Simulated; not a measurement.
# In2N2Ho6, PBE: a self-consistent calculation at fixed positions

Program: an electronic-structure code (development build), plane waves with its own PAW datasets. The cell is a slab in vacuum. It was generated, and needn't be a real material.

## Input

Lengths are in Å, energies in eV and positions fractional. Keys for the starting density, mixing and convergence are left out.

```yaml
crystal:
  lattice:
    - [4.763894, 0.0, 0.0]
    - [0.211429, -5.046457, 0.0]
    - [0.0, 0.0, 20.077469]
  atoms:
    - { symbol: In, position: [0.009514, 0.006921, 0.064412] }
    - { symbol: In, position: [0.021535, 0.062116, 0.297093] }
    - { symbol: "N", position: [0.504679, 0.539853, 0.175094] }
    - { symbol: "N", position: [0.520651, 0.573663, 0.414741] }
    - { symbol: Ho, position: [0.018388, 0.528972, 0.177728], spin: 4.0 }
    - { symbol: Ho, position: [0.040878, 0.582111, 0.41428], spin: 4.0 }
    - { symbol: Ho, position: [0.499964, 0.511754, 0.0629], spin: 4.0 }
    - { symbol: Ho, position: [0.507968, 0.565542, 0.295389], spin: 4.0 }
    - { symbol: Ho, position: [0.515268, 0.048307, 0.178475], spin: 4.0 }
    - { symbol: Ho, position: [0.501776, 0.083926, 0.414094], spin: 4.0 }
kpoints:
  mp_grid: { grid: [4, 4, 1], shift: [0.5, 0.0, 0.0] }
magnetization:
  spin_polarized: true
scf:
  occupations: { method: fermi_dirac }
hamiltonian:
  pseudopotentials: { kind: paw }
  xc: pbe
basis:
  ecutwfc: 420
```

## Result

- Free energy: -79885.6577 eV per cell, -7988.5658 eV per atom (its zero depends on the PAW datasets)
- Energy extrapolated to zero smearing: -79885.3334 eV per cell
- Valence electrons: 162
- k-points at the start of the run: 8
- Spin: collinear
- Total spin moment of the cell: about 21.7 μB

Electrons near each atom are the smooth valence density's integral over a sphere (radii in Å: In 1.40, N 1.02, Ho 1.40). The spheres may overlap, only waves up to 11 Å⁻¹ are summed, and the values aren't ionic charges. The spin moments are the program's own, from other spheres that don't overlap.

| Atom | Electrons | Spin moment, μB |
|---|---|---|
| In 1 | 11.45 | 0.01 |
| In 2 | 11.53 | -0.01 |
| N 3 | 4.87 | 0.00 |
| N 4 | 4.76 | 0.00 |
| Ho 5 | 18.97 | 3.56 |
| Ho 6 | 18.94 | 3.49 |
| Ho 7 | 18.91 | 3.45 |
| Ho 8 | 18.94 | 3.56 |
| Ho 9 | 18.90 | 3.56 |
| Ho 10 | 18.86 | 3.47 |

Long-wave Fourier components of the smooth valence density, as the integral over the cell of the density times exp(-iG·r), in electrons:

| h k l | d, Å | Re | Im |
|---|---|---|---|
| 0 0 1 | 20.078 | 1.87 | -111 |
| 0 0 2 | 10.039 | -11.0 | -1.27 |
| 0 0 3 | 6.692 | -5.16 | -42.2 |
| 0 1 0 | 5.046 | -22.0 | 4.66 |
| 0 0 4 | 5.019 | -21.0 | 17.3 |
| 0 1 1 | 4.894 | -0.06 | 12.8 |
| 0 1 -1 | 4.894 | -6.43 | -16.8 |
| 1 0 0 | 4.760 | -23.0 | -4.96 |
| 1 0 1 | 4.631 | -4.81 | 18.1 |
| 1 0 -1 | 4.631 | 0.72 | -13.1 |
| 0 1 2 | 4.509 | -2.02 | 1.57 |
| 0 1 -2 | 4.509 | 4.28 | -2.33 |
| 1 0 2 | 4.301 | 4.12 | -1.16 |
| 1 0 -2 | 4.301 | -1.37 | -1.83 |

This state isn't known to be the ground state. An open f shell has many self-consistent states, and a run often ends in a higher one.
